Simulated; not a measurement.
# Cr8Ti4, r2SCAN: a self-consistent calculation at fixed positions

Program: an electronic-structure code (development build), plane waves with its own PAW datasets. The cell is disordered. It was generated, and needn't be a real material.

## Input

Lengths are in Å, energies in eV and positions fractional. Keys for the starting density, mixing and convergence are left out.

```yaml
crystal:
  lattice:
    - [6.049102, -1.358359, -0.399905]
    - [-0.366025, 5.018206, -0.318394]
    - [0.112424, 0.409007, 5.78433]
  atoms:
    - { symbol: Cr, position: [0.732131, 0.937422, 0.702589] }
    - { symbol: Cr, position: [0.033613, 0.861463, 0.49985] }
    - { symbol: Cr, position: [0.181586, 0.138777, 0.186056] }
    - { symbol: Cr, position: [0.723735, 0.465104, 0.662623] }
    - { symbol: Cr, position: [0.402307, 0.579022, 0.793148] }
    - { symbol: Cr, position: [0.304384, 0.743757, 0.274307] }
    - { symbol: Cr, position: [0.622074, 0.138181, 0.351058] }
    - { symbol: Cr, position: [0.116133, 0.789114, 0.892754] }
    - { symbol: Ti, position: [0.893304, 0.359652, 0.057407] }
    - { symbol: Ti, position: [0.481194, 0.138903, 0.925823] }
    - { symbol: Ti, position: [0.065362, 0.375251, 0.514461] }
    - { symbol: Ti, position: [0.683605, 0.711654, 0.182186] }
kpoints:
  mp_grid: { grid: [3, 4, 3], shift: [0.5, 0.5, 0.5] }
magnetization:
  spin_polarized: false
scf:
  occupations: { method: fermi_dirac }
  lower_state_search: "off"
hamiltonian:
  pseudopotentials: { kind: paw }
  xc: r2scan
basis:
  ecutwfc: 500
```

## Result

- Free energy: -37068.2643 eV per cell, -3089.0220 eV per atom (its zero depends on the PAW datasets)
- Energy extrapolated to zero smearing: -37067.9963 eV per cell
- Valence electrons: 160
- k-points at the start of the run: 18
- Spin: not polarised

Electrons near each atom are the smooth valence density's integral over a sphere (radii in Å: Cr 1.40, Ti 1.40). The spheres may overlap, only waves up to 11 Å⁻¹ are summed, and the values aren't ionic charges.

| Atom | Electrons |
|---|---|
| Cr 1 | 13.76 |
| Cr 2 | 13.88 |
| Cr 3 | 13.79 |
| Cr 4 | 13.89 |
| Cr 5 | 13.64 |
| Cr 6 | 13.77 |
| Cr 7 | 13.77 |
| Cr 8 | 13.85 |
| Ti 9 | 11.28 |
| Ti 10 | 11.38 |
| Ti 11 | 11.28 |
| Ti 12 | 10.95 |

Long-wave Fourier components of the smooth valence density, as its integral over the cell times exp(-iG·r), in electrons:

| h k l | d, Å | Re | Im |
|---|---|---|---|
| 1 0 0 | 5.945 | 3.01 | 2.72 |
| 0 0 1 | 5.789 | -1.05 | 1.04 |
| 0 1 0 | 4.833 | 5.21 | 9.53 |
| 1 -1 0 | 4.415 | -11.9 | -5.96 |
| 1 0 -1 | 4.281 | 2.85 | -7.05 |
| 1 0 1 | 4.025 | -21.8 | -12.8 |
| 0 1 -1 | 3.732 | 7.05 | 11.5 |
| 0 1 1 | 3.688 | -9.36 | -13.9 |
| 1 -1 -1 | 3.571 | -2.59 | -11.2 |
| 1 -1 1 | 3.453 | -0.83 | -0.10 |
| 1 1 0 | 3.317 | 11.6 | 0.13 |
| 2 0 0 | 2.973 | -9.47 | -21.9 |
| 1 1 -1 | 2.932 | 13.1 | -18.1 |
| 2 -1 0 | 2.931 | 3.13 | -10.3 |

This state isn't known to be the ground state.
